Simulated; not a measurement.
# S2Y2Si2, BLYP: a self-consistent calculation at fixed positions

Program: an electronic-structure code (development build), plane waves with its own PAW datasets. The cell is a known structure type with other elements put in, at an estimated volume. It was generated, and needn't be a real material.

## Input

Lengths are in Å, energies in eV and positions fractional. Keys for the starting density, mixing and convergence are left out.

```yaml
crystal:
  lattice:
    - [4.370345, 0.0, 0.0]
    - [-2.185173, 3.784833, 0.0]
    - [0.0, 0.0, 7.849127]
  atoms:
    - { symbol: S, position: [0.3333, 0.6667, 0.25] }
    - { symbol: S, position: [0.6666, 0.3333, 0.75] }
    - { symbol: "Y", position: [0.0, 0.0, 0.0] }
    - { symbol: "Y", position: [0.0, 0.0, 0.5] }
    - { symbol: Si, position: [0.3333, 0.6667, 0.75] }
    - { symbol: Si, position: [0.6666, 0.3333, 0.25] }
kpoints:
  mp_grid: { grid: [5, 5, 3], shift: [0.0, 0.0, 0.0] }
magnetization:
  spin_polarized: false
scf:
  occupations: { method: fermi_dirac }
  lower_state_search: "off"
hamiltonian:
  pseudopotentials: { kind: paw }
  xc: blyp
basis:
  ecutwfc: 420
```

## Result

- Free energy: -10817.2253 eV per cell, -1802.8709 eV per atom (its zero depends on the PAW datasets)
- Energy extrapolated to zero smearing: -10817.1806 eV per cell
- Valence electrons: 42
- k-points at the start of the run: 18
- Spin: not polarised

Electrons near each atom are the smooth valence density's integral over a sphere (radii in Å: S 1.32, Y 1.40, Si 1.40). The spheres may overlap, only waves up to 11 Å⁻¹ are summed, and the values aren't ionic charges.

| Atom | Electrons |
|---|---|
| S 1 | 5.34 |
| S 2 | 5.34 |
| Y 3 | 8.78 |
| Y 4 | 8.78 |
| Si 5 | 3.26 |
| Si 6 | 3.26 |

Long-wave Fourier components of the smooth valence density, as its integral over the cell times exp(-iG·r), in electrons:

| h k l | d, Å | Re | Im |
|---|---|---|---|
| 0 0 2 | 3.925 | 2.29 | 0.00 |
| 0 1 0 | 3.785 | 7.65 | 0.00 |
| 1 0 0 | 3.785 | 7.65 | 0.00 |
| 1 -1 0 | 3.785 | 7.65 | 0.00 |
| 0 1 1 | 3.409 | 2.86 | 0.00 |
| 0 1 -1 | 3.409 | -2.86 | 0.00 |
| 1 -1 1 | 3.409 | 2.86 | 0.00 |
| 1 -1 -1 | 3.409 | -2.86 | 0.00 |
| 1 0 1 | 3.409 | -2.86 | 0.00 |
| 1 0 -1 | 3.409 | 2.86 | 0.00 |
| 0 1 2 | 2.724 | 12.2 | 0.00 |
| 0 1 -2 | 2.724 | 12.2 | 0.00 |
| 1 0 2 | 2.724 | 12.2 | 0.00 |
| 1 0 -2 | 2.724 | 12.2 | 0.00 |

This state isn't known to be the ground state.
